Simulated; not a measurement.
# Au2Cr2S3Se, LDA +U: a self-consistent calculation at fixed positions

Program: an electronic-structure code (development build), plane waves with its own PAW datasets. The cell is a crystal's, with a point defect. It was generated, and needn't be a real material.

## Input

Lengths are in Å, energies in eV and positions fractional. Keys for the starting density, mixing and convergence are left out.

```yaml
crystal:
  lattice:
    - [5.251954, 3.035348, -0.013414]
    - [-1.718643, 2.979907, 0.023348]
    - [-1.77241, 1.017644, 7.30601]
  atoms:
    - { symbol: Au, position: [0.424137, 0.708258, 0.50909] }
    - { symbol: Au, position: [0.882913, 0.271505, 0.506803] }
    - { symbol: Cr, position: [0.188235, 0.501912, 0.987816] }
    - { symbol: Cr, position: [0.649813, 0.992489, 0.99326] }
    - { symbol: S, position: [0.45531, 0.59899, 0.815536] }
    - { symbol: Se, position: [0.98735, 0.104238, 0.802735] }
    - { symbol: S, position: [0.370867, 0.891743, 0.171398] }
    - { symbol: S, position: [0.82364, 0.437646, 0.178551] }
kpoints:
  mp_grid: { grid: [3, 5, 3], shift: [0.0, 0.0, 0.0] }
magnetization:
  spin_polarized: false
scf:
  occupations: { method: fermi_dirac, width: 0.0143 }
  lower_state_search: "off"
hamiltonian:
  pseudopotentials: { kind: paw }
  xc: lda
  hubbard:
    projectors: all-electron-ortho-atomic
    sites: [{ species: Cr, l: d, u_eff: 1.68 }]
basis:
  ecutwfc: 420
```

## Result

- Free energy: -40364.5879 eV per cell, -5045.5735 eV per atom (its zero depends on the PAW datasets)
- Energy extrapolated to zero smearing: -40364.5821 eV per cell
- Valence electrons: 100
- k-points at the start of the run: 23
- Spin: not polarised

Electrons near each atom are the smooth valence density's integral over a sphere (radii in Å: Au 1.40, Cr 1.40, S 1.32, Se 1.40). The spheres may overlap, only waves up to 11 Å⁻¹ are summed, and the values aren't ionic charges.

| Atom | Electrons |
|---|---|
| Au 1 | 17.84 |
| Au 2 | 17.99 |
| Cr 3 | 13.71 |
| Cr 4 | 13.68 |
| S 5 | 5.65 |
| Se 6 | 15.48 |
| S 7 | 5.45 |
| S 8 | 5.39 |

Eigenvalues of the Hubbard occupation matrices (for one spin):

- Cr 3 3d: 0.41 0.42 0.52 0.60 0.64
- Cr 4 3d: 0.40 0.43 0.51 0.59 0.63

Long-wave Fourier components of the smooth valence density, as its integral over the cell times exp(-iG·r), in electrons:

| h k l | d, Å | Re | Im |
|---|---|---|---|
| 0 0 1 | 7.292 | 2.65 | 12.8 |
| 1 0 0 | 6.005 | 3.35 | 2.68 |
| 1 0 -1 | 4.995 | 0.73 | -14.3 |
| 1 0 1 | 4.343 | 3.03 | 4.97 |
| 0 0 2 | 3.646 | 31.9 | 4.18 |
| 0 1 1 | 3.358 | 12.4 | 6.02 |
| 0 1 0 | 3.338 | 1.26 | -4.24 |
| 1 0 -2 | 3.333 | -12.0 | -5.29 |
| 2 0 0 | 3.002 | 9.54 | 13.3 |
| 1 -1 -1 | 2.969 | 16.2 | -11.9 |
| 1 1 0 | 2.962 | 16.0 | -13.8 |
| 1 0 2 | 2.937 | -9.17 | 6.76 |
| 2 0 -1 | 2.926 | -14.5 | -45.8 |
| 1 1 1 | 2.894 | -17.5 | 39.9 |

This state isn't known to be the ground state.
